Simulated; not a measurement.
# S3Lu, r2SCAN: a self-consistent calculation at fixed positions

Program: an electronic-structure code (development build), plane waves with its own PAW datasets. The system is an isolated atom, molecule or cluster in a periodic box.

## Input

Lengths are in Å, energies in eV and positions fractional. Keys for the starting density, mixing and convergence are left out.

```yaml
crystal:
  lattice:
    - [13.447196, 0.0, 0.0]
    - [0.0, 12.499868, 0.0]
    - [0.0, 0.0, 12.859397]
  atoms:
    - { symbol: S, position: [0.56603586, 0.40687961, 0.604496122] }
    - { symbol: S, position: [0.621784252, 0.59312039, 0.395503878] }
    - { symbol: S, position: [0.378215748, 0.474159578, 0.407275242] }
    - { symbol: Lu, position: [0.547974639, 0.412301189, 0.411637888] }
kpoints:
  mp_grid: { grid: [1, 1, 1], shift: [0.0, 0.0, 0.0] }
magnetization:
  spin_polarized: false
scf:
  occupations: { method: gaussian, width: 0.0315 }
  lower_state_search: "off"
hamiltonian:
  pseudopotentials: { kind: paw }
  xc: r2scan
total_charge: 1
basis:
  ecutwfc: 500
```

## Result

- Free energy: -17451.6966 eV per cell, -4362.9241 eV per atom (its zero depends on the PAW datasets)
- Energy extrapolated to zero smearing: -17451.6789 eV per cell
- Valence electrons: 42
- k-points at the start of the run: 1
- Spin: not polarised

Electrons near each atom are the smooth valence density's integral over a sphere (radii in Å: S 1.32, Lu 1.40). The spheres may overlap, only waves up to 11 Å⁻¹ are summed, and the values aren't ionic charges.

| Atom | Electrons |
|---|---|
| S 1 | 4.90 |
| S 2 | 4.91 |
| S 3 | 4.96 |
| Lu 4 | 23.01 |

Long-wave Fourier components of the smooth valence density, as its integral over the cell times exp(-iG·r), in electrons:

| h k l | d, Å | Re | Im |
|---|---|---|---|
| 1 0 0 | 13.447 | -36.1 | 9.25 |
| 0 0 1 | 12.859 | -33.9 | -15.5 |
| 0 1 0 | 12.500 | -35.3 | -13.1 |
| 1 0 1 | 9.294 | 31.7 | 5.70 |
| 1 0 -1 | 9.294 | 26.8 | -20.5 |
| 1 1 0 | 9.155 | 32.3 | 5.57 |
| 1 -1 0 | 9.155 | 28.2 | -19.7 |
| 0 1 1 | 8.963 | 25.4 | 24.3 |
| 0 1 -1 | 8.963 | 31.6 | -2.36 |
| 1 1 1 | 7.458 | -24.8 | -15.7 |
| 1 1 -1 | 7.458 | -27.9 | 5.96 |
| 1 -1 1 | 7.458 | -27.9 | 4.51 |
| 1 -1 -1 | 7.458 | -17.5 | 27.9 |
| 2 0 0 | 6.724 | 22.4 | -16.3 |

This state isn't known to be the ground state.
